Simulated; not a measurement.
# PaO2, r2SCAN: a self-consistent calculation at fixed positions

Program: an electronic-structure code (development build), plane waves with its own PAW datasets. The cell is strained, with displaced atoms. It was generated, and needn't be a real material.

## Input

Lengths are in Å, energies in eV and positions fractional. Keys for the starting density, mixing and convergence are left out.

```yaml
crystal:
  lattice:
    - [-0.000909, 2.678354, 2.596032]
    - [2.741055, -0.092327, 2.68745]
    - [2.721759, 2.750475, -0.073031]
  atoms:
    - { symbol: Pa, position: [0.992898, 0.021586, 0.002192] }
    - { symbol: O, position: [0.249527, 0.246096, 0.263628] }
    - { symbol: O, position: [0.738557, 0.766206, 0.73226] }
kpoints:
  mp_grid: { grid: [6, 6, 6], shift: [0.0, 0.0, 0.0] }
magnetization:
  spin_polarized: false
scf:
  occupations: { method: methfessel_paxton, width: 0.1398 }
  lower_state_search: "off"
hamiltonian:
  pseudopotentials: { kind: paw }
  xc: r2scan
basis:
  ecutwfc: 500
```

## Result

- Free energy: -14800.9155 eV per cell, -4933.6385 eV per atom (its zero depends on the PAW datasets)
- Energy extrapolated to zero smearing: -14800.9151 eV per cell
- Valence electrons: 25
- k-points at the start of the run: 112
- Spin: not polarised

Electrons near each atom are the smooth valence density's integral over a sphere (radii in Å: Pa 1.40, O 0.95). The spheres may overlap, only waves up to 11 Å⁻¹ are summed, and the values aren't ionic charges.

| Atom | Electrons |
|---|---|
| Pa 1 | 9.79 |
| O 2 | 5.80 |
| O 3 | 5.79 |

Long-wave Fourier components of the smooth valence density, as the integral over the cell of the density times exp(-iG·r), in electrons:

| h k l | d, Å | Re | Im |
|---|---|---|---|
| 0 1 0 | 3.222 | 5.88 | -0.74 |
| 0 0 1 | 3.192 | 4.32 | -0.08 |
| 1 0 0 | 3.080 | 4.62 | 0.21 |
| 1 1 1 | 3.079 | 5.57 | -0.51 |
| 1 0 1 | 2.757 | -4.44 | -0.30 |
| 0 1 1 | 2.732 | -4.57 | -0.38 |
| 1 1 0 | 2.675 | -4.56 | -0.34 |
| 0 1 -1 | 1.980 | 7.59 | -0.51 |
| 1 -1 0 | 1.947 | 7.35 | 0.72 |
| 1 1 2 | 1.934 | 7.22 | -0.03 |
| 1 2 1 | 1.917 | 7.14 | -0.49 |
| 1 0 -1 | 1.905 | 7.08 | 0.22 |
| 2 1 1 | 1.864 | 6.72 | 0.20 |
| 1 -1 1 | 1.689 | -0.20 | 0.04 |

This state isn't known to be the ground state.
